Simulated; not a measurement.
# Se4Cu2O9, PBE +U: a self-consistent calculation at fixed positions

Program: an electronic-structure code (development build), plane waves with its own PAW datasets. The cell is a crystal's, with a point defect. It was generated, and needn't be a real material.

## Input

Lengths are in Å, energies in eV and positions fractional. Keys for the starting density, mixing and convergence are left out.

```yaml
crystal:
  lattice:
    - [0.000882, 4.939364, -0.001518]
    - [6.288875, -2.468561, -0.002369]
    - [3.037649, 0.002852, -7.502904]
  atoms:
    - { symbol: Se, position: [0.192662, 0.27611, 0.166381] }
    - { symbol: Se, position: [0.933045, 0.721751, 0.329611] }
    - { symbol: Se, position: [0.784526, 0.714641, 0.832324] }
    - { symbol: Se, position: [0.073125, 0.276114, 0.677428] }
    - { symbol: Cu, position: [0.490099, 0.993751, 0.502596], spin: 1.0 }
    - { symbol: Cu, position: [0.498416, 0.010087, 0.996775], spin: -1.0 }
    - { symbol: O, position: [0.889946, 0.000814, 0.246706] }
    - { symbol: O, position: [0.121567, 0.002831, 0.753327] }
    - { symbol: O, position: [0.147239, 0.753769, 0.15826] }
    - { symbol: O, position: [0.594857, 0.751045, 0.659485] }
    - { symbol: O, position: [0.857287, 0.252904, 0.840116] }
    - { symbol: O, position: [0.400633, 0.252249, 0.01245] }
    - { symbol: O, position: [0.150967, 0.746812, 0.485809] }
    - { symbol: O, position: [0.605651, 0.753067, 0.988863] }
    - { symbol: O, position: [0.875702, 0.253804, 0.510678] }
kpoints:
  mp_grid: { grid: [4, 3, 3], shift: [0.0, 0.5, 0.0] }
magnetization:
  spin_polarized: true
scf:
  occupations: { method: fermi_dirac, width: 0.0144 }
hamiltonian:
  pseudopotentials: { kind: paw }
  xc: pbe
  hubbard:
    sites: [{ species: Cu, l: d, u_eff: 3.01 }]
    projectors: all-electron-ortho-atomic
basis:
  ecutwfc: 420
```

## Result

- Free energy: -40218.9302 eV per cell, -2681.2620 eV per atom (its zero depends on the PAW datasets)
- Energy extrapolated to zero smearing: -40218.9302 eV per cell
- Valence electrons: 156
- k-points at the start of the run: 19
- Spin: collinear
- Total spin moment of the cell: about 0.0 μB

Electrons near each atom are the smooth valence density's integral over a sphere (radii in Å: Se 1.40, Cu 1.40, O 0.95). The spheres may overlap, only waves up to 11 Å⁻¹ are summed, and the values aren't ionic charges. The spin moments are the program's own, from other spheres that don't overlap.

| Atom | Electrons | Spin moment, μB |
|---|---|---|
| Se 1 | 15.72 | 0.06 |
| Se 2 | 16.62 | 0.00 |
| Se 3 | 16.30 | 0.00 |
| Se 4 | 16.75 | 0.00 |
| Cu 5 | 18.57 | 0.32 |
| Cu 6 | 18.79 | -0.55 |
| O 7 | 5.72 | 0.01 |
| O 8 | 5.68 | 0.00 |
| O 9 | 5.79 | -0.05 |
| O 10 | 5.75 | 0.03 |
| O 11 | 5.83 | -0.04 |
| O 12 | 5.73 | 0.03 |
| O 13 | 5.77 | 0.02 |
| O 14 | 5.74 | -0.05 |
| O 15 | 5.74 | 0.03 |

Long-wave Fourier components of the smooth valence density, as its integral over the cell times exp(-iG·r), in electrons:

| h k l | d, Å | Re | Im |
|---|---|---|---|
| 0 0 1 | 7.501 | 4.46 | 5.72 |
| 0 1 0 | 5.829 | 35.5 | 4.83 |
| 0 1 1 | 5.771 | 5.36 | -5.54 |
| 1 0 0 | 4.548 | 6.01 | 0.95 |
| 1 -1 0 | 4.548 | -2.62 | 4.07 |
| 1 0 1 | 4.171 | -30.6 | -5.69 |
| 1 -1 -1 | 4.168 | 30.9 | -5.53 |
| 0 1 -1 | 3.941 | -4.97 | -4.87 |
| 0 1 2 | 3.888 | -3.00 | -2.32 |
| 0 0 2 | 3.751 | 9.26 | -3.85 |
| 1 -1 1 | 3.659 | 1.77 | -0.08 |
| 1 0 -1 | 3.658 | -0.89 | 5.54 |
| 1 1 1 | 3.175 | 17.3 | -0.24 |
| 1 -2 -1 | 3.174 | -16.8 | -4.39 |

This state isn't known to be the ground state.
